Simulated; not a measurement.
# Ga4Sr4K4, PBE with spin-orbit coupling: a self-consistent calculation at fixed positions

Program: an electronic-structure code (development build), plane waves with its own PAW datasets. The cell is a known structure type with other elements put in, at an estimated volume. It was generated, and needn't be a real material.

## Input

Lengths are in Å, energies in eV and positions fractional. Keys for the starting density, mixing and convergence are left out.

```yaml
crystal:
  lattice:
    - [4.788073, 0.0, 0.0]
    - [-2.394036, 4.146595, 0.0]
    - [0.0, 0.0, 19.63194]
  atoms:
    - { symbol: Ga, position: [0.3333, 0.6667, 0.1617] }
    - { symbol: Ga, position: [0.6666, 0.3333, 0.6617] }
    - { symbol: Ga, position: [0.3333, 0.6667, 0.3383] }
    - { symbol: Ga, position: [0.6667, 0.3334, 0.8383] }
    - { symbol: Sr, position: [0.0, 0.0, 0.0] }
    - { symbol: Sr, position: [0.0, 0.0, 0.5] }
    - { symbol: K, position: [0.3333, 0.6667, 0.6162] }
    - { symbol: K, position: [0.6666, 0.3333, 0.1162] }
    - { symbol: K, position: [0.3333, 0.6667, 0.8838] }
    - { symbol: K, position: [0.6667, 0.3334, 0.3838] }
    - { symbol: Sr, position: [0.0, 0.0, 0.25] }
    - { symbol: Sr, position: [0.0, 0.0, 0.75] }
kpoints:
  mp_grid: { grid: [4, 4, 1], shift: [0.0, 0.0, 0.0] }
magnetization:
  noncollinear: true
  spin_orbit: true
scf:
  occupations: { method: fermi_dirac }
hamiltonian:
  pseudopotentials: { kind: paw_fr }
  xc: pbe
basis:
  ecutwfc: 420
```

## Result

- Free energy: -35458.3868 eV per cell, -2954.8656 eV per atom (its zero depends on the PAW datasets)
- Energy extrapolated to zero smearing: -35458.1747 eV per cell
- Valence electrons: 128
- k-points at the start of the run: 7
- Spin: spinor wavefunctions, with every site's spin moment under 0.01 μB

Electrons near each atom are the smooth valence density's integral over a sphere (radii in Å: Ga 1.40, Sr 1.40, K 1.40). The spheres may overlap, only waves up to 11 Å⁻¹ are summed, and the values aren't ionic charges.

| Atom | Electrons |
|---|---|
| Ga 1 | 11.87 |
| Ga 2 | 11.87 |
| Ga 3 | 11.87 |
| Ga 4 | 11.87 |
| Sr 5 | 7.98 |
| Sr 6 | 7.98 |
| K 7 | 7.96 |
| K 8 | 7.96 |
| K 9 | 7.96 |
| K 10 | 7.96 |
| Sr 11 | 8.05 |
| Sr 12 | 8.05 |

Long-wave Fourier components of the smooth valence density, as its integral over the cell times exp(-iG·r), in electrons:

| h k l | d, Å | Re | Im |
|---|---|---|---|
| 0 0 2 | 9.816 | -18.7 | 0.00 |
| 0 0 4 | 4.908 | -26.1 | 0.00 |
| 1 0 0 | 4.147 | -8.84 | -0.01 |
| 0 1 0 | 4.147 | -8.84 | 0.01 |
| 1 -1 0 | 4.147 | -8.85 | -0.01 |
| 1 0 1 | 4.057 | -16.4 | 0.00 |
| 1 0 -1 | 4.057 | 16.4 | 0.00 |
| 0 1 1 | 4.057 | 16.4 | 0.00 |
| 0 1 -1 | 4.057 | -16.4 | 0.00 |
| 1 -1 1 | 4.057 | 16.4 | 0.01 |
| 1 -1 -1 | 4.057 | -16.4 | -0.01 |
| 1 0 2 | 3.820 | 7.52 | 0.01 |
| 1 0 -2 | 3.820 | 7.53 | -0.01 |
| 0 1 2 | 3.820 | 7.52 | -0.01 |

This state isn't known to be the ground state.
